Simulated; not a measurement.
# Fe2Sn2Ru4Be2Hf2Bi2, PBE: a self-consistent calculation at fixed positions

Program: an electronic-structure code (development build), plane waves with its own PAW datasets. The cell is a stack of two films. It was generated, and needn't be a real material.

## Input

Lengths are in Å, energies in eV and positions fractional. Keys for the starting density, mixing and convergence are left out.

```yaml
crystal:
  lattice:
    - [4.518235, 0.045206, 0.016004]
    - [2.219968, -3.989547, 0.049445]
    - [0.053004, -0.158487, 14.793404]
  atoms:
    - { symbol: Fe, position: [0.439273, 0.321952, 0.209415] }
    - { symbol: Fe, position: [0.66077, 0.783084, 0.434559] }
    - { symbol: Sn, position: [0.760207, 0.646799, 0.087902] }
    - { symbol: Sn, position: [0.111661, 0.992337, 0.320574] }
    - { symbol: Ru, position: [0.372319, 0.353796, 0.029667] }
    - { symbol: Ru, position: [0.770028, 0.65695, 0.249313] }
    - { symbol: Ru, position: [0.119919, 0.045099, 0.152975] }
    - { symbol: Ru, position: [0.378672, 0.373651, 0.391687] }
    - { symbol: Be, position: [0.991348, 0.487599, 0.58897] }
    - { symbol: Be, position: [0.636491, 0.184015, 0.855623] }
    - { symbol: Hf, position: [0.325323, 0.85394, 0.687948] }
    - { symbol: Hf, position: [0.357688, 0.856685, 0.934321] }
    - { symbol: Bi, position: [0.989813, 0.54181, 0.804143] }
    - { symbol: Bi, position: [0.627864, 0.194522, 0.54268] }
kpoints:
  mp_grid: { grid: [5, 5, 2], shift: [0.5, 0.0, 0.5] }
magnetization:
  spin_polarized: false
scf:
  occupations: { method: cold, width: 0.0586 }
  lower_state_search: "off"
hamiltonian:
  pseudopotentials: { kind: paw }
  xc: pbe
basis:
  ecutwfc: 420
```

## Result

- Free energy: -100937.2015 eV per cell, -7209.8001 eV per atom (its zero depends on the PAW datasets)
- Energy extrapolated to zero smearing: -100937.2025 eV per cell
- Valence electrons: 210
- k-points at the start of the run: 25
- Spin: not polarised

Electrons near each atom are the smooth valence density's integral over a sphere (radii in Å: Fe 1.40, Sn 1.40, Ru 1.40, Be 1.31, Hf 1.40, Bi 1.40). The spheres may overlap, only waves up to 11 Å⁻¹ are summed, and the values aren't ionic charges.

| Atom | Electrons |
|---|---|
| Fe 1 | 15.63 |
| Fe 2 | 15.66 |
| Sn 3 | 12.70 |
| Sn 4 | 12.48 |
| Ru 5 | 15.18 |
| Ru 6 | 15.20 |
| Ru 7 | 15.21 |
| Ru 8 | 15.21 |
| Be 9 | 1.61 |
| Be 10 | 1.63 |
| Hf 11 | 23.71 |
| Hf 12 | 23.97 |
| Bi 13 | 12.95 |
| Bi 14 | 13.08 |

Long-wave Fourier components of the smooth valence density, as its integral over the cell times exp(-iG·r), in electrons:

| h k l | d, Å | Re | Im |
|---|---|---|---|
| 0 0 1 | 14.791 | 11.6 | -28.4 |
| 0 0 2 | 7.395 | -7.45 | -0.24 |
| 0 0 3 | 4.930 | 8.31 | -4.24 |
| 0 1 0 | 4.011 | 8.15 | 22.2 |
| 1 0 0 | 3.970 | -36.0 | -28.4 |
| 1 1 0 | 3.903 | -10.8 | -20.9 |
| 0 1 1 | 3.892 | -27.8 | 15.4 |
| 0 1 -1 | 3.851 | 15.6 | -5.06 |
| 1 0 -1 | 3.838 | -12.3 | -20.1 |
| 1 0 1 | 3.831 | 21.8 | -20.7 |
| 1 1 1 | 3.790 | 15.0 | -7.78 |
| 1 1 -1 | 3.759 | -21.0 | -24.7 |
| 0 0 4 | 3.698 | 2.86 | 31.1 |
| 0 1 2 | 3.557 | -10.4 | -10.6 |

This state isn't known to be the ground state.
